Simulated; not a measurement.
# K2F6RhNa, a composed functional: a self-consistent calculation at fixed positions

Program: an electronic-structure code (development build), plane waves with its own PAW datasets. The cell is a slab in vacuum. It was generated, and needn't be a real material.

## Input

Lengths are in Å, energies in eV and positions fractional. Keys for the starting density, mixing and convergence are left out.

```yaml
crystal:
  lattice:
    - [5.89706, 0.0, 0.0]
    - [-2.915876, -5.080055, 0.0]
    - [0.0, 0.0, 12.402512]
  atoms:
    - { symbol: K, position: [0.700378, 0.316556, 0.05824] }
    - { symbol: K, position: [0.997595, 0.933058, 0.249917] }
    - { symbol: F, position: [0.993386, 0.426166, 0.24715] }
    - { symbol: F, position: [0.227066, 0.812451, 0.062269] }
    - { symbol: F, position: [0.734016, 0.815244, 0.0468] }
    - { symbol: F, position: [0.546471, 0.447862, 0.240722] }
    - { symbol: F, position: [0.202664, 0.302774, 0.057243] }
    - { symbol: F, position: [0.568454, 0.966868, 0.247874] }
    - { symbol: Rh, position: [0.710507, 0.268751, 0.346476] }
    - { symbol: Na, position: [0.357909, 0.623578, 0.13942] }
kpoints:
  mp_grid: { grid: [4, 4, 1], shift: [0.0, 0.0, 0.0] }
magnetization:
  spin_polarized: false
scf:
  occupations: { method: fermi_dirac, width: 0.0211 }
  lower_state_search: "off"
hamiltonian:
  pseudopotentials: { kind: paw }
  xc:
    exchange: { pbe: { weight: 1.0, kappa: 0.806, mu: 0.2052 } }
    correlation: pbe
basis:
  ecutwfc: 420
```

## Result

- Free energy: -15785.8549 eV per cell, -1578.5855 eV per atom (its zero depends on the PAW datasets)
- Energy extrapolated to zero smearing: -15785.8343 eV per cell
- Valence electrons: 86
- k-points at the start of the run: 10
- Spin: not polarised

Electrons near each atom are the smooth valence density's integral over a sphere (radii in Å: K 1.40, F 0.96, Rh 1.40, Na 1.40). The spheres may overlap, only waves up to 11 Å⁻¹ are summed, and the values aren't ionic charges.

| Atom | Electrons |
|---|---|
| K 1 | 7.81 |
| K 2 | 7.81 |
| F 3 | 6.68 |
| F 4 | 6.59 |
| F 5 | 6.53 |
| F 6 | 6.63 |
| F 7 | 6.57 |
| F 8 | 6.66 |
| Rh 9 | 16.12 |
| Na 10 | 9.10 |

Long-wave Fourier components of the smooth valence density, as its integral over the cell times exp(-iG·r), in electrons:

| h k l | d, Å | Re | Im |
|---|---|---|---|
| 0 0 1 | 12.402 | 24.9 | -59.7 |
| 0 0 2 | 6.201 | -13.2 | -13.3 |
| 1 0 0 | 5.114 | -7.01 | 12.9 |
| 1 -1 0 | 5.086 | -13.0 | 1.93 |
| 0 1 0 | 5.080 | -6.34 | -9.72 |
| 1 0 1 | 4.728 | 9.43 | -5.60 |
| 1 0 -1 | 4.728 | -12.2 | -16.1 |
| 1 -1 1 | 4.706 | 8.71 | 17.8 |
| 1 -1 -1 | 4.706 | 6.12 | -4.27 |
| 0 1 1 | 4.701 | -10.9 | 15.8 |
| 0 1 -1 | 4.701 | 5.62 | 5.79 |
| 0 0 3 | 4.134 | 16.8 | -3.60 |
| 1 0 2 | 3.946 | -16.5 | -5.25 |
| 1 0 -2 | 3.946 | 18.9 | -9.27 |

This state isn't known to be the ground state.
